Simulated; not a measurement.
# Sn3Zn4Ba2, PBE: a self-consistent calculation at fixed positions

Program: an electronic-structure code (development build), plane waves with its own PAW datasets. The cell is a crystal's, with a point defect. It was generated, and needn't be a real material.

## Input

Lengths are in Å, energies in eV and positions fractional. Keys for the starting density, mixing and convergence are left out.

```yaml
crystal:
  lattice:
    - [4.7181, 0.001835, -0.005563]
    - [0.001835, 4.741467, 0.001093]
    - [-0.013439, 0.00264, 11.464017]
  atoms:
    - { symbol: Sn, position: [0.501266, 0.003363, 0.134842] }
    - { symbol: Zn, position: [0.999268, 0.50888, 0.617498] }
    - { symbol: Zn, position: [0.509097, 0.990869, 0.389435] }
    - { symbol: Ba, position: [0.998916, 0.502349, 0.245628] }
    - { symbol: Ba, position: [0.489312, 0.992771, 0.752906] }
    - { symbol: Sn, position: [0.00834, 0.005704, 0.500016] }
    - { symbol: Sn, position: [0.491746, 0.494324, 0.498546] }
    - { symbol: Zn, position: [0.997151, 0.981115, 0.998828] }
    - { symbol: Zn, position: [0.495976, 0.498037, 0.99626] }
kpoints:
  mp_grid: { grid: [4, 4, 2], shift: [0.0, 0.0, 0.5] }
magnetization:
  spin_polarized: false
scf:
  occupations: { method: fermi_dirac }
  lower_state_search: "off"
hamiltonian:
  pseudopotentials: { kind: paw }
  xc: pbe
basis:
  ecutwfc: 420
```

## Result

- Free energy: -43249.7260 eV per cell, -4805.5251 eV per atom (its zero depends on the PAW datasets)
- Energy extrapolated to zero smearing: -43249.6428 eV per cell
- Valence electrons: 110
- k-points at the start of the run: 16
- Spin: not polarised

Electrons near each atom are the smooth valence density's integral over a sphere (radii in Å: Sn 1.40, Zn 1.40, Ba 1.40). The spheres may overlap, only waves up to 11 Å⁻¹ are summed, and the values aren't ionic charges.

| Atom | Electrons |
|---|---|
| Sn 1 | 12.27 |
| Zn 2 | 11.27 |
| Zn 3 | 11.34 |
| Ba 4 | 7.42 |
| Ba 5 | 7.38 |
| Sn 6 | 12.35 |
| Sn 7 | 12.35 |
| Zn 8 | 10.98 |
| Zn 9 | 10.97 |

Long-wave Fourier components of the smooth valence density, as its integral over the cell times exp(-iG·r), in electrons:

| h k l | d, Å | Re | Im |
|---|---|---|---|
| 0 0 1 | 11.464 | -11.7 | -9.42 |
| 0 0 2 | 5.732 | 32.2 | -11.1 |
| 0 1 0 | 4.742 | 10.8 | 1.60 |
| 1 0 0 | 4.718 | -10.9 | -0.86 |
| 0 1 1 | 4.382 | 6.22 | -8.94 |
| 0 1 -1 | 4.381 | 6.95 | 10.6 |
| 1 0 -1 | 4.367 | -7.47 | -9.05 |
| 1 0 1 | 4.359 | -5.83 | 10.3 |
| 0 0 3 | 3.821 | 1.01 | -5.45 |
| 0 1 2 | 3.654 | -0.59 | 9.00 |
| 0 1 -2 | 3.653 | -0.15 | -8.60 |
| 1 0 -2 | 3.647 | 0.70 | 9.07 |
| 1 0 2 | 3.639 | -0.05 | -10.4 |
| 1 1 0 | 3.346 | 0.66 | 1.83 |

This state isn't known to be the ground state.
